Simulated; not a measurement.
# NY, a composed functional: a self-consistent calculation at fixed positions

Program: an electronic-structure code (development build), plane waves with its own PAW datasets. The cell is strained, with displaced atoms. It was generated, and needn't be a real material.

## Input

Lengths are in Å, energies in eV and positions fractional. Keys for the starting density, mixing and convergence are left out.

```yaml
crystal:
  lattice:
    - [0.000357, 2.422005, 2.424509]
    - [2.410692, 0.011667, 2.413199]
    - [2.418693, 2.418695, 0.003667]
  atoms:
    - { symbol: "N", position: [0.026147, 0.021464, 0.995916] }
    - { symbol: "Y", position: [0.483883, 0.478515, 0.537931] }
kpoints:
  mp_grid: { grid: [6, 6, 6], shift: [0.0, 0.5, 0.0] }
magnetization:
  spin_polarized: false
scf:
  occupations: { method: fermi_dirac }
  lower_state_search: "off"
hamiltonian:
  pseudopotentials: { kind: paw }
  xc: { exchange: r2scan, correlation: pbe }
basis:
  ecutwfc: 500
```

## Result

- Free energy: -4248.1164 eV per cell, -2124.0582 eV per atom (its zero depends on the PAW datasets)
- Energy extrapolated to zero smearing: -4248.1164 eV per cell
- Valence electrons: 16
- k-points at the start of the run: 108
- Spin: not polarised

Electrons near each atom are the smooth valence density's integral over a sphere (radii in Å: N 1.02, Y 1.40). The spheres may overlap, only waves up to 11 Å⁻¹ are summed, and the values aren't ionic charges.

| Atom | Electrons |
|---|---|
| N 1 | 4.95 |
| Y 2 | 9.11 |

Long-wave Fourier components of the smooth valence density, as its integral over the cell times exp(-iG·r), in electrons:

| h k l | d, Å | Re | Im |
|---|---|---|---|
| 1 1 1 | 2.795 | -1.64 | -0.90 |
| 1 0 0 | 2.795 | -1.53 | -1.05 |
| 0 0 1 | 2.789 | -1.37 | 1.24 |
| 0 1 0 | 2.777 | -1.49 | -1.11 |
| 1 1 0 | 2.417 | 6.61 | 0.04 |
| 0 1 1 | 2.414 | 6.83 | -0.72 |
| 1 0 1 | 2.414 | 6.80 | -0.94 |
| 2 1 1 | 1.714 | 3.21 | -0.42 |
| 1 0 -1 | 1.711 | 3.21 | 0.36 |
| 1 1 2 | 1.710 | 3.25 | -0.81 |
| 1 2 1 | 1.706 | 3.18 | -0.32 |
| 1 -1 0 | 1.704 | 3.32 | -0.11 |
| 0 1 -1 | 1.703 | 3.15 | 0.46 |
| 2 1 0 | 1.460 | -0.31 | -0.79 |

This state isn't known to be the ground state.
